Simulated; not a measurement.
# Pd3Ca3Br3, r2SCAN: a self-consistent calculation at fixed positions

Program: an electronic-structure code (development build), plane waves with its own PAW datasets. The cell is a known structure type with other elements put in, at an estimated volume. It was generated, and needn't be a real material.

## Input

Lengths are in Å, energies in eV and positions fractional. Keys for the starting density, mixing and convergence are left out.

```yaml
crystal:
  lattice:
    - [7.856861, 0.0, 0.0]
    - [-3.92843, 6.804242, 0.0]
    - [0.0, 0.0, 3.888871]
  atoms:
    - { symbol: Pd, position: [0.3333, 0.6667, 0.0] }
    - { symbol: Pd, position: [0.6667, 0.3333, 0.0] }
    - { symbol: Ca, position: [0.605, 0.0, 0.5] }
    - { symbol: Ca, position: [0.395, 0.395, 0.5] }
    - { symbol: Ca, position: [0.0, 0.605, 0.5] }
    - { symbol: Br, position: [0.26, 0.0, 0.0] }
    - { symbol: Br, position: [0.74, 0.74, 0.0] }
    - { symbol: Br, position: [0.0, 0.26, 0.0] }
    - { symbol: Pd, position: [0.0, 0.0, 0.5] }
kpoints:
  mp_grid: { grid: [3, 3, 5], shift: [0.0, 0.0, 0.5] }
magnetization:
  spin_polarized: false
scf:
  occupations: { method: fermi_dirac }
  lower_state_search: "off"
hamiltonian:
  pseudopotentials: { kind: paw }
  xc: r2scan
basis:
  ecutwfc: 500
```

## Result

- Free energy: -34808.0948 eV per cell, -3867.5661 eV per atom (its zero depends on the PAW datasets)
- Energy extrapolated to zero smearing: -34808.0322 eV per cell
- Valence electrons: 105
- k-points at the start of the run: 12
- Spin: not polarised

Electrons near each atom are the smooth valence density's integral over a sphere (radii in Å: Pd 1.40, Ca 1.40, Br 1.40). The spheres may overlap, only waves up to 11 Å⁻¹ are summed, and the values aren't ionic charges.

| Atom | Electrons |
|---|---|
| Pd 1 | 17.24 |
| Pd 2 | 17.24 |
| Ca 3 | 8.36 |
| Ca 4 | 8.36 |
| Ca 5 | 8.36 |
| Br 6 | 6.13 |
| Br 7 | 6.13 |
| Br 8 | 6.13 |
| Pd 9 | 17.25 |

Long-wave Fourier components of the smooth valence density, as its integral over the cell times exp(-iG·r), in electrons:

| h k l | d, Å | Re | Im |
|---|---|---|---|
| 1 0 0 | 6.804 | 0.11 | 0.00 |
| 0 1 0 | 6.804 | 0.11 | 0.00 |
| 1 -1 0 | 6.804 | 0.09 | 0.00 |
| 1 1 0 | 3.928 | 28.3 | 5.93 |
| 2 -1 0 | 3.928 | 28.3 | -5.93 |
| 1 -2 0 | 3.928 | 28.3 | 5.93 |
| 0 0 1 | 3.889 | 6.05 | 0.00 |
| 2 0 0 | 3.402 | 5.67 | 0.00 |
| 0 2 0 | 3.402 | 5.67 | 0.00 |
| 2 -2 0 | 3.402 | 5.70 | 0.00 |
| 0 1 1 | 3.376 | -19.0 | 0.00 |
| 0 1 -1 | 3.376 | -19.0 | 0.00 |
| 1 0 1 | 3.376 | -19.0 | 0.00 |
| 1 0 -1 | 3.376 | -19.0 | 0.00 |

This state isn't known to be the ground state.
